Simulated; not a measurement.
# SbO5, BLYP: a self-consistent calculation at fixed positions

Program: an electronic-structure code (development build), plane waves with its own PAW datasets. The system is an isolated atom, molecule or cluster in a periodic box.

## Input

Lengths are in Å, energies in eV and positions fractional. Keys for the starting density, mixing and convergence are left out.

```yaml
crystal:
  lattice:
    - [14.567327, 0.0, 0.0]
    - [0.0, 14.567327, 0.0]
    - [0.0, 0.0, 14.567327]
  atoms:
    - { symbol: Sb, position: [0.5, 0.5, 0.5] }
    - { symbol: O, position: [0.626575307, 0.5, 0.5] }
    - { symbol: O, position: [0.436712346, 0.609617431, 0.5] }
    - { symbol: O, position: [0.436712346, 0.390382569, 0.5] }
    - { symbol: O, position: [0.5, 0.5, 0.626575307] }
    - { symbol: O, position: [0.5, 0.5, 0.373424693] }
kpoints:
  mp_grid: { grid: [1, 1, 1], shift: [0.0, 0.0, 0.0] }
magnetization:
  spin_polarized: false
scf:
  occupations: { method: gaussian, width: 0.0908 }
  lower_state_search: "off"
hamiltonian:
  pseudopotentials: { kind: paw }
  xc: blyp
total_charge: 1
basis:
  ecutwfc: 420
```

## Result

- Free energy: -9318.7317 eV per cell, -1553.1220 eV per atom (its zero depends on the PAW datasets)
- Energy extrapolated to zero smearing: -9318.6650 eV per cell
- Valence electrons: 44
- k-points at the start of the run: 1
- Spin: not polarised

Electrons near each atom are the smooth valence density's integral over a sphere (radii in Å: Sb 1.40, O 0.95). The spheres may overlap, only waves up to 11 Å⁻¹ are summed, and the values aren't ionic charges.

| Atom | Electrons |
|---|---|
| Sb 1 | 14.81 |
| O 2 | 5.35 |
| O 3 | 5.35 |
| O 4 | 5.35 |
| O 5 | 5.33 |
| O 6 | 5.33 |

Long-wave Fourier components of the smooth valence density, as its integral over the cell times exp(-iG·r), in electrons:

| h k l | d, Å | Re | Im |
|---|---|---|---|
| 0 0 1 | 14.567 | -39.7 | 0.00 |
| 0 1 0 | 14.567 | -40.5 | 0.00 |
| 1 0 0 | 14.567 | -40.5 | -0.36 |
| 0 1 1 | 10.301 | 36.3 | 0.00 |
| 0 1 -1 | 10.301 | 36.3 | 0.00 |
| 1 0 1 | 10.301 | 36.3 | 0.35 |
| 1 0 -1 | 10.301 | 36.3 | 0.35 |
| 1 1 0 | 10.301 | 37.3 | -0.68 |
| 1 -1 0 | 10.301 | 37.3 | -0.68 |
| 1 1 1 | 8.411 | -33.2 | 0.67 |
| 1 1 -1 | 8.411 | -33.2 | 0.67 |
| 1 -1 1 | 8.411 | -33.2 | 0.67 |
| 1 -1 -1 | 8.411 | -33.2 | 0.67 |
| 0 0 2 | 7.284 | 29.5 | 0.00 |

This state isn't known to be the ground state.
